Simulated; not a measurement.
# ScZn, PBE: a self-consistent calculation at fixed positions

Program: an electronic-structure code (development build), plane waves with its own PAW datasets. The cell is a crystal's, with a point defect. It was generated, and needn't be a real material.

## Input

Lengths are in Å, energies in eV and positions fractional. Keys for the starting density, mixing and convergence are left out.

```yaml
crystal:
  lattice:
    - [3.352467, -0.002251, 0.009653]
    - [-0.002251, 3.327172, -0.015056]
    - [0.009653, -0.015056, 3.300653]
  atoms:
    - { symbol: Sc, position: [0.498942, 0.468711, 0.475912] }
    - { symbol: Zn, position: [0.957427, 0.998629, 0.037761] }
kpoints:
  mp_grid: { grid: [5, 5, 5], shift: [0.5, 0.0, 0.0] }
magnetization:
  spin_polarized: false
scf:
  occupations: { method: fermi_dirac, width: 0.0125 }
  lower_state_search: "off"
hamiltonian:
  pseudopotentials: { kind: paw }
  xc: pbe
basis:
  ecutwfc: 420
```

## Result

- Free energy: -5455.4480 eV per cell, -2727.7240 eV per atom (its zero depends on the PAW datasets)
- Energy extrapolated to zero smearing: -5455.4476 eV per cell
- Valence electrons: 23
- k-points at the start of the run: 63
- Spin: not polarised

Electrons near each atom are the smooth valence density's integral over a sphere (radii in Å: Sc 1.40, Zn 1.40). The spheres may overlap, only waves up to 11 Å⁻¹ are summed, and the values aren't ionic charges.

| Atom | Electrons |
|---|---|
| Sc 1 | 9.56 |
| Zn 2 | 11.38 |

Long-wave Fourier components of the smooth valence density, as its integral over the cell times exp(-iG·r), in electrons:

| h k l | d, Å | Re | Im |
|---|---|---|---|
| 1 0 0 | 3.352 | 1.76 | 2.35 |
| 0 1 0 | 3.327 | 2.24 | -1.28 |
| 0 0 1 | 3.300 | 1.94 | -3.16 |
| 1 -1 0 | 2.363 | 11.8 | 0.92 |
| 1 1 0 | 2.360 | 11.8 | 2.97 |
| 1 0 1 | 2.359 | 12.1 | 0.99 |
| 0 1 -1 | 2.354 | 11.9 | 1.98 |
| 1 0 -1 | 2.345 | 11.1 | 2.77 |
| 0 1 1 | 2.333 | 11.6 | 0.04 |
| 1 -1 1 | 1.931 | 2.17 | 0.28 |
| 1 1 -1 | 1.922 | 1.38 | 2.78 |
| 1 1 1 | 1.918 | 2.40 | -1.12 |
| 1 -1 -1 | 1.912 | 1.65 | 4.18 |
| 2 0 0 | 1.676 | 7.73 | 2.80 |

This state isn't known to be the ground state.
